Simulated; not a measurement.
# C2CuRb, a composed functional: a self-consistent calculation at fixed positions

Program: an electronic-structure code (development build), plane waves with its own PAW datasets. The cell matches entry 1536174 of the Crystallography Open Database, at 1.038 times its volume per atom.

## Input

Lengths are in Å, energies in eV and positions fractional. Keys for the starting density, mixing and convergence are left out.

```yaml
crystal:
  lattice:
    - [4.516232, 0.0, 0.0]
    - [0.0, 4.516232, 0.0]
    - [0.0, 0.0, 4.978667]
  atoms:
    - { symbol: C, position: [0.0, 0.0, 0.378] }
    - { symbol: C, position: [0.0, 0.0, 0.622] }
    - { symbol: Cu, position: [0.0, 0.0, 0.0], spin: 1.0 }
    - { symbol: Rb, position: [0.5, 0.5, 0.5] }
kpoints:
  mp_grid: { grid: [2, 2, 2], shift: [0, 0, 0] }
magnetization:
  spin_polarized: true
scf:
  occupations: { method: fermi_dirac, width: 0.016 }
hamiltonian:
  pseudopotentials: { kind: paw }
  xc:
    exchange: pbe
    correlation: pbe
    exx: { coeff: 0.109, omega: 0.153 }
basis:
  ecutwfc: 420
```

## Result

The hybrid ran on the mesh above. Its free energy and density were then corrected to a 4×4×4 mesh, by adding the change that a PBE run showed between the two meshes.

- Free energy: -10393.8937 eV per cell, -2598.4734 eV per atom (its zero depends on the PAW datasets)
- Valence electrons: 36
- k-points at the start of the run: 6
- Spin: collinear, with every site's spin moment under 0.01 μB

Electrons near each atom are the smooth valence density's integral over a sphere (radii in Å: C 1.06, Cu 1.40, Rb 1.40). The spheres may overlap, only waves up to 11 Å⁻¹ are summed, and the values aren't ionic charges.

| Atom | Electrons |
|---|---|
| C 1 | 4.38 |
| C 2 | 4.38 |
| Cu 3 | 18.86 |
| Rb 4 | 7.43 |

Long-wave Fourier components of the smooth valence density, as its integral over the cell times exp(-iG·r), in electrons:

| h k l | d, Å | Re | Im |
|---|---|---|---|
| 0 0 1 | 4.979 | 5.62 | 0.00 |
| 0 1 0 | 4.516 | 17.1 | 0.00 |
| 1 0 0 | 4.516 | 17.1 | 0.00 |
| 0 1 1 | 3.345 | 16.2 | 0.00 |
| 0 1 -1 | 3.345 | 16.2 | 0.00 |
| 1 0 1 | 3.345 | 16.2 | 0.00 |
| 1 0 -1 | 3.345 | 16.2 | 0.00 |
| 1 1 0 | 3.193 | 24.5 | 0.00 |
| 1 -1 0 | 3.193 | 24.5 | 0.00 |
| 1 1 1 | 2.688 | 7.27 | 0.00 |
| 1 1 -1 | 2.688 | 7.27 | 0.00 |
| 1 -1 1 | 2.688 | 7.27 | 0.00 |
| 1 -1 -1 | 2.688 | 7.27 | 0.00 |
| 0 0 2 | 2.489 | 16.5 | 0.00 |

This state isn't known to be the ground state.
